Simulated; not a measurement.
# LuHg, a composed functional: a self-consistent calculation at fixed positions

Program: an electronic-structure code (development build), plane waves with its own PAW datasets. The cell is a known structure type with other elements put in, then strained and with its atoms displaced. It was generated, and needn't be a real material.

## Input

Lengths are in Å, energies in eV and positions fractional. Keys for the starting density, mixing and convergence are left out.

```yaml
crystal:
  lattice:
    - [3.774694, -0.046125, 0.093133]
    - [-0.046125, 3.622035, 0.011094]
    - [0.093133, 0.011094, 3.710909]
  atoms:
    - { symbol: Lu, position: [0.559112, 0.496074, 0.450527] }
    - { symbol: Hg, position: [0.025083, 0.038861, 0.978893] }
kpoints:
  mp_grid: { grid: [5, 5, 5], shift: [0.0, 0.5, 0.5] }
magnetization:
  spin_polarized: false
scf:
  occupations: { method: fermi_dirac }
  lower_state_search: "off"
hamiltonian:
  pseudopotentials: { kind: paw }
  xc: { exchange: pbe, correlation: lda }
basis:
  ecutwfc: 420
```

## Result

- Free energy: -28723.9416 eV per cell, -14361.9708 eV per atom (its zero depends on the PAW datasets)
- Energy extrapolated to zero smearing: -28723.9193 eV per cell
- Valence electrons: 45
- k-points at the start of the run: 63
- Spin: not polarised

Electrons near each atom are the smooth valence density's integral over a sphere (radii in Å: Lu 1.40, Hg 1.40). The spheres may overlap, only waves up to 11 Å⁻¹ are summed, and the values aren't ionic charges.

| Atom | Electrons |
|---|---|
| Lu 1 | 22.78 |
| Hg 2 | 18.73 |

Long-wave Fourier components of the smooth valence density, as its integral over the cell times exp(-iG·r), in electrons:

| h k l | d, Å | Re | Im |
|---|---|---|---|
| 1 0 0 | 3.770 | -3.35 | 4.68 |
| 0 0 1 | 3.707 | -3.70 | -3.92 |
| 0 1 0 | 3.621 | -4.90 | -3.96 |
| 1 0 1 | 2.712 | 27.5 | -1.26 |
| 1 -1 0 | 2.645 | 25.7 | -5.14 |
| 0 1 1 | 2.600 | 25.6 | 3.93 |
| 0 1 -1 | 2.582 | 25.0 | -8.37 |
| 1 0 -1 | 2.580 | 22.4 | -12.9 |
| 1 1 0 | 2.579 | 24.6 | -9.51 |
| 1 -1 1 | 2.184 | -5.15 | 3.08 |
| 1 1 1 | 2.157 | -5.30 | -1.80 |
| 1 -1 -1 | 2.123 | -1.80 | 8.32 |
| 1 1 -1 | 2.080 | -3.39 | 3.88 |
| 2 0 0 | 1.885 | 15.3 | -10.1 |

This state isn't known to be the ground state.
